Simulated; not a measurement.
# LaFeGe3, PBE0: a self-consistent calculation at fixed positions

Program: an electronic-structure code (development build), plane waves with its own PAW datasets. The cell is strained, with displaced atoms. It was generated, and needn't be a real material.

## Input

Lengths are in Å, energies in eV and positions fractional. Keys for the starting density, mixing and convergence are left out.

```yaml
crystal:
  lattice:
    - [0.011067, 4.536016, -0.028575]
    - [4.413257, 0.011067, -0.085547]
    - [2.309864, 2.306176, -5.168341]
  atoms:
    - { symbol: La, position: [0.990967, 0.001968, 0.009977] }
    - { symbol: Fe, position: [0.672309, 0.636864, 0.661666], spin: 4.0 }
    - { symbol: Ge, position: [0.447105, 0.460901, 0.115468] }
    - { symbol: Ge, position: [0.752987, 0.226838, 0.489791] }
    - { symbol: Ge, position: [0.270598, 0.769528, 0.488516] }
kpoints:
  mp_grid: { grid: [4, 5, 4], shift: [0, 0, 0] }
magnetization:
  spin_polarized: true
scf:
  occupations: { method: gaussian, width: 0.1086 }
hamiltonian:
  pseudopotentials: { kind: paw }
  xc: pbe0
basis:
  ecutwfc: 420
```

## Result

- Free energy: -23621.8973 eV per cell, -4724.3795 eV per atom (its zero depends on the PAW datasets)
- Energy extrapolated to zero smearing: -23621.8969 eV per cell
- Valence electrons: 69
- k-points at the start of the run: 42
- Spin: collinear
- Total spin moment of the cell: about 1.3 μB

Electrons near each atom are the smooth valence density's integral over a sphere (radii in Å: La 1.40, Fe 1.40, Ge 1.40). The spheres may overlap, only waves up to 11 Å⁻¹ are summed, and the values aren't ionic charges. The spin moments are the program's own, from other spheres that don't overlap.

| Atom | Electrons | Spin moment, μB |
|---|---|---|
| La 1 | 8.13 | -0.14 |
| Fe 2 | 15.89 | 2.37 |
| Ge 3 | 12.94 | -0.13 |
| Ge 4 | 12.94 | -0.08 |
| Ge 5 | 12.87 | -0.08 |

Long-wave Fourier components of the smooth valence density, as its integral over the cell times exp(-iG·r), in electrons:

| h k l | d, Å | Re | Im |
|---|---|---|---|
| 0 0 1 | 5.108 | -15.1 | 1.85 |
| 1 0 1 | 4.165 | -9.85 | -7.26 |
| 1 0 0 | 4.126 | -12.0 | 8.54 |
| 0 1 1 | 4.107 | -10.8 | -8.18 |
| 0 1 0 | 3.994 | -10.5 | 7.23 |
| 1 1 1 | 3.169 | 6.16 | 0.50 |
| 1 -1 0 | 3.155 | 5.89 | 0.26 |
| 0 1 2 | 2.747 | 12.8 | 11.2 |
| 1 0 2 | 2.740 | 9.26 | 8.27 |
| 1 1 2 | 2.738 | 19.8 | 2.02 |
| 1 -1 -1 | 2.707 | 19.8 | -3.39 |
| 1 0 -1 | 2.707 | 10.5 | -8.41 |
| 1 -1 1 | 2.662 | 24.7 | 4.34 |
| 1 1 0 | 2.650 | 24.2 | -5.89 |

This state isn't known to be the ground state.
